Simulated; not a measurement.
# TeSn, r2SCAN: a self-consistent calculation at fixed positions

Program: an electronic-structure code (development build), plane waves with its own PAW datasets. The cell is a known structure type with other elements put in, then strained and with its atoms displaced. It was generated, and needn't be a real material.

## Input

Lengths are in Å, energies in eV and positions fractional. Keys for the starting density, mixing and convergence are left out.

```yaml
crystal:
  lattice:
    - [0.006982, 3.125025, 3.215334]
    - [3.236507, -0.07132, 3.293636]
    - [3.227045, 3.193865, -0.061859]
  atoms:
    - { symbol: Te, position: [0.996001, 0.02977, 0.006748] }
    - { symbol: Sn, position: [0.498326, 0.482792, 0.519404] }
kpoints:
  mp_grid: { grid: [5, 5, 5], shift: [0.0, 0.5, 0.0] }
magnetization:
  spin_polarized: false
scf:
  occupations: { method: fermi_dirac }
  lower_state_search: "off"
hamiltonian:
  pseudopotentials: { kind: paw }
  xc: r2scan
basis:
  ecutwfc: 500
```

## Result

- Free energy: -13033.9760 eV per cell, -6516.9880 eV per atom (its zero depends on the PAW datasets)
- Energy extrapolated to zero smearing: -13033.9750 eV per cell
- Valence electrons: 30
- k-points at the start of the run: 63
- Spin: not polarised

Electrons near each atom are the smooth valence density's integral over a sphere (radii in Å: Te 1.40, Sn 1.40). The spheres may overlap, only waves up to 11 Å⁻¹ are summed, and the values aren't ionic charges.

| Atom | Electrons |
|---|---|
| Te 1 | 14.08 |
| Sn 2 | 11.99 |

Long-wave Fourier components of the smooth valence density, as its integral over the cell times exp(-iG·r), in electrons:

| h k l | d, Å | Re | Im |
|---|---|---|---|
| 0 1 0 | 3.797 | 1.48 | -3.12 |
| 0 0 1 | 3.782 | 1.67 | 0.69 |
| 1 1 1 | 3.687 | 1.34 | -2.20 |
| 1 0 0 | 3.677 | 1.56 | 0.18 |
| 1 1 0 | 3.283 | 18.6 | -0.63 |
| 0 1 1 | 3.228 | 18.3 | -2.41 |
| 1 0 1 | 3.193 | 18.3 | -1.10 |
| 0 1 -1 | 2.340 | 13.3 | 0.39 |
| 1 2 1 | 2.308 | 12.8 | -2.08 |
| 1 0 -1 | 2.296 | 13.3 | 1.30 |
| 1 -1 0 | 2.271 | 12.9 | 0.89 |
| 1 1 2 | 2.269 | 12.9 | -2.48 |
| 2 1 1 | 2.241 | 12.8 | -1.19 |
| 1 2 0 | 1.999 | 0.45 | -3.19 |

This state isn't known to be the ground state.
